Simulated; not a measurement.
# N8C4Pb4, a composed functional: a self-consistent calculation at fixed positions

Program: an electronic-structure code (development build), plane waves with its own PAW datasets. The cell is strained, with displaced atoms. It was generated, and needn't be a real material.

## Input

Lengths are in Å, energies in eV and positions fractional. Keys for the starting density, mixing and convergence are left out.

```yaml
crystal:
  lattice:
    - [5.622377, 0.014717, 0.084915]
    - [0.031094, 12.074982, 0.054036]
    - [0.059133, 0.017811, 3.92683]
  atoms:
    - { symbol: "N", position: [0.430508, 0.144839, 0.466686] }
    - { symbol: "N", position: [0.565724, 0.85654, 0.973419] }
    - { symbol: "N", position: [0.066956, 0.645038, 0.970248] }
    - { symbol: "N", position: [0.930058, 0.355529, 0.472292] }
    - { symbol: C, position: [0.612744, 0.101316, 0.462326] }
    - { symbol: C, position: [0.379325, 0.899323, 0.960314] }
    - { symbol: C, position: [0.881395, 0.604725, 0.957267] }
    - { symbol: C, position: [0.120359, 0.398823, 0.468677] }
    - { symbol: Pb, position: [0.103491, 0.13567, 0.002986] }
    - { symbol: Pb, position: [0.891976, 0.862273, 0.493303] }
    - { symbol: Pb, position: [0.396194, 0.636336, 0.496112] }
    - { symbol: Pb, position: [0.608804, 0.363624, 0.998827] }
    - { symbol: "N", position: [0.829151, 0.058842, 0.439917] }
    - { symbol: "N", position: [0.163128, 0.944406, 0.95034] }
    - { symbol: "N", position: [0.67881, 0.56125, 0.952026] }
    - { symbol: "N", position: [0.328154, 0.439757, 0.455169] }
kpoints:
  mp_grid: { grid: [3, 2, 5], shift: [0.5, 0.0, 0.5] }
magnetization:
  spin_polarized: false
scf:
  occupations: { method: fermi_dirac }
  lower_state_search: "off"
hamiltonian:
  pseudopotentials: { kind: paw }
  xc: { exchange: { b88: 0.7, slater: 0.3 }, correlation: pbe }
basis:
  ecutwfc: 420
```

## Result

- Free energy: -51290.2376 eV per cell, -3205.6398 eV per atom (its zero depends on the PAW datasets)
- Energy extrapolated to zero smearing: -51290.2375 eV per cell
- Valence electrons: 112
- k-points at the start of the run: 16
- Spin: not polarised

Electrons near each atom are the smooth valence density's integral over a sphere (radii in Å: N 1.02, C 1.06, Pb 1.40). The spheres may overlap, only waves up to 11 Å⁻¹ are summed, and the values aren't ionic charges.

| Atom | Electrons |
|---|---|
| N 1 | 5.40 |
| N 2 | 5.35 |
| N 3 | 5.39 |
| N 4 | 5.30 |
| C 5 | 5.25 |
| C 6 | 5.13 |
| C 7 | 5.41 |
| C 8 | 5.22 |
| Pb 9 | 11.86 |
| Pb 10 | 11.82 |
| Pb 11 | 11.82 |
| Pb 12 | 11.82 |
| N 13 | 5.12 |
| N 14 | 5.09 |
| N 15 | 5.23 |
| N 16 | 5.20 |

Long-wave Fourier components of the smooth valence density, as its integral over the cell times exp(-iG·r), in electrons:

| h k l | d, Å | Re | Im |
|---|---|---|---|
| 0 1 0 | 12.075 | 0.12 | 0.08 |
| 0 2 0 | 6.037 | 6.27 | -0.28 |
| 1 0 0 | 5.620 | 0.43 | 0.57 |
| 1 1 0 | 5.105 | 12.5 | -0.24 |
| 1 -1 0 | 5.086 | 13.0 | -0.22 |
| 1 2 0 | 4.124 | -13.0 | -0.35 |
| 1 -2 0 | 4.104 | 13.3 | -0.18 |
| 0 3 0 | 4.025 | 0.66 | -0.38 |
| 0 0 1 | 3.925 | 0.06 | -0.79 |
| 0 1 1 | 3.743 | -4.80 | -4.07 |
| 0 1 -1 | 3.723 | 5.46 | -2.48 |
| 0 2 1 | 3.304 | -0.09 | -0.31 |
| 1 3 0 | 3.280 | -4.10 | -0.17 |
| 0 2 -1 | 3.278 | 0.57 | -0.42 |

This state isn't known to be the ground state.
